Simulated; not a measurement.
# YN, B3LYP: a self-consistent calculation at fixed positions

Program: an electronic-structure code (development build), plane waves with its own PAW datasets. The cell is a known structure type with other elements put in, at an estimated volume. It was generated, and needn't be a real material.

## Input

Lengths are in Å, energies in eV and positions fractional. Keys for the starting density, mixing and convergence are left out.

```yaml
crystal:
  lattice:
    - [0.0, 2.492043, 2.492043]
    - [2.492043, 0.0, 2.492043]
    - [2.492043, 2.492043, 0.0]
  atoms:
    - { symbol: "Y", position: [0.0, 0.0, 0.0] }
    - { symbol: "N", position: [0.5, 0.5, 0.5] }
kpoints:
  mp_grid: { grid: [4, 4, 4], shift: [0, 0, 0] }
magnetization:
  spin_polarized: false
scf:
  occupations: { method: fermi_dirac }
hamiltonian:
  pseudopotentials: { kind: paw }
  xc: b3lyp
basis:
  ecutwfc: 420
```

## Result

The hybrid ran on the mesh above. Its free energy and density were then corrected to a 6×6×6 mesh, by adding the change that a BLYP run showed between the two meshes.

- Free energy: -4249.5531 eV per cell, -2124.7766 eV per atom (its zero depends on the PAW datasets)
- Valence electrons: 16
- k-points at the start of the run: 8
- Spin: not polarised

Electrons near each atom are the smooth valence density's integral over a sphere (radii in Å: Y 1.40, N 1.02). The spheres may overlap, only waves up to 11 Å⁻¹ are summed, and the values aren't ionic charges.

| Atom | Electrons |
|---|---|
| Y 1 | 8.91 |
| N 2 | 4.85 |

Long-wave Fourier components of the smooth valence density, as its integral over the cell times exp(-iG·r), in electrons:

| h k l | d, Å | Re | Im |
|---|---|---|---|
| 0 0 1 | 2.878 | 1.57 | 0.00 |
| 0 1 0 | 2.878 | 1.57 | 0.00 |
| 1 0 0 | 2.878 | 1.57 | 0.00 |
| 1 1 1 | 2.878 | 1.57 | 0.00 |
| 0 1 1 | 2.492 | 7.14 | 0.00 |
| 1 0 1 | 2.492 | 7.14 | 0.00 |
| 1 1 0 | 2.492 | 7.14 | 0.00 |
| 0 1 -1 | 1.762 | 3.63 | 0.00 |
| 1 0 -1 | 1.762 | 3.63 | 0.00 |
| 1 1 2 | 1.762 | 3.63 | 0.00 |
| 1 2 1 | 1.762 | 3.63 | 0.00 |
| 1 -1 0 | 1.762 | 3.63 | 0.00 |
| 2 1 1 | 1.762 | 3.63 | 0.00 |
| 0 1 2 | 1.503 | 0.32 | 0.00 |

This state isn't known to be the ground state.
